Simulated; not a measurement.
# ZrF6Na2, a composed functional: a self-consistent calculation at fixed positions

Program: an electronic-structure code (development build), plane waves with its own PAW datasets. The cell is a known structure type with other elements put in, at an estimated volume. It was generated, and needn't be a real material.

## Input

Lengths are in Å, energies in eV and positions fractional. Keys for the starting density, mixing and convergence are left out.

```yaml
crystal:
  lattice:
    - [2.934756, 5.083144, 0.0]
    - [-2.934756, 5.083144, 0.0]
    - [0.0, 0.0, 4.587559]
  atoms:
    - { symbol: Zr, position: [0.0, 0.0, 0.0] }
    - { symbol: F, position: [0.16, 0.68, 0.198] }
    - { symbol: F, position: [0.16, 0.16, 0.198] }
    - { symbol: F, position: [0.68, 0.16, 0.198] }
    - { symbol: F, position: [0.84, 0.32, 0.802] }
    - { symbol: F, position: [0.32, 0.84, 0.802] }
    - { symbol: F, position: [0.84, 0.84, 0.802] }
    - { symbol: Na, position: [0.3333, 0.3334, 0.692] }
    - { symbol: Na, position: [0.6667, 0.6666, 0.308] }
kpoints:
  mp_grid: { grid: [2, 2, 3], shift: [0, 0, 0] }
magnetization:
  spin_polarized: false
scf:
  occupations: { method: methfessel_paxton, width: 0.0563 }
hamiltonian:
  pseudopotentials: { kind: paw }
  xc: { preset: r2scan0, exx: 0.288 }
basis:
  ecutwfc: 500
```

## Result

The hybrid ran on the mesh above. Its free energy and density were then corrected to a 4×4×4 mesh, by adding the change that an r2SCAN run showed between the two meshes.

- Free energy: -12038.3361 eV per cell, -1337.5929 eV per atom (its zero depends on the PAW datasets)
- Valence electrons: 72
- k-points at the start of the run: 6
- Spin: not polarised

Electrons near each atom are the smooth valence density's integral over a sphere (radii in Å: Zr 1.40, F 0.96, Na 1.40). The spheres may overlap, only waves up to 11 Å⁻¹ are summed, and the values aren't ionic charges.

| Atom | Electrons |
|---|---|
| Zr 1 | 11.92 |
| F 2 | 6.86 |
| F 3 | 6.86 |
| F 4 | 6.86 |
| F 5 | 6.86 |
| F 6 | 6.86 |
| F 7 | 6.86 |
| Na 8 | 8.04 |
| Na 9 | 8.04 |

Long-wave Fourier components of the smooth valence density, as its integral over the cell times exp(-iG·r), in electrons:

| h k l | d, Å | Re | Im |
|---|---|---|---|
| 0 1 0 | 5.083 | 9.48 | 0.00 |
| 1 0 0 | 5.083 | 9.49 | 0.00 |
| 1 1 0 | 5.083 | 9.49 | 0.00 |
| 0 0 1 | 4.588 | 15.3 | 0.00 |
| 0 1 1 | 3.406 | 13.9 | 0.00 |
| 0 1 -1 | 3.406 | 9.13 | 0.00 |
| 1 0 1 | 3.406 | 13.9 | 0.00 |
| 1 0 -1 | 3.406 | 9.12 | 0.00 |
| 1 1 1 | 3.406 | 9.12 | 0.00 |
| 1 1 -1 | 3.406 | 13.9 | 0.00 |
| 1 -1 0 | 2.935 | 8.02 | 0.00 |
| 1 2 0 | 2.935 | 8.02 | 0.00 |
| 2 1 0 | 2.935 | 8.02 | 0.00 |
| 0 2 0 | 2.542 | -16.4 | 0.00 |

This state isn't known to be the ground state.
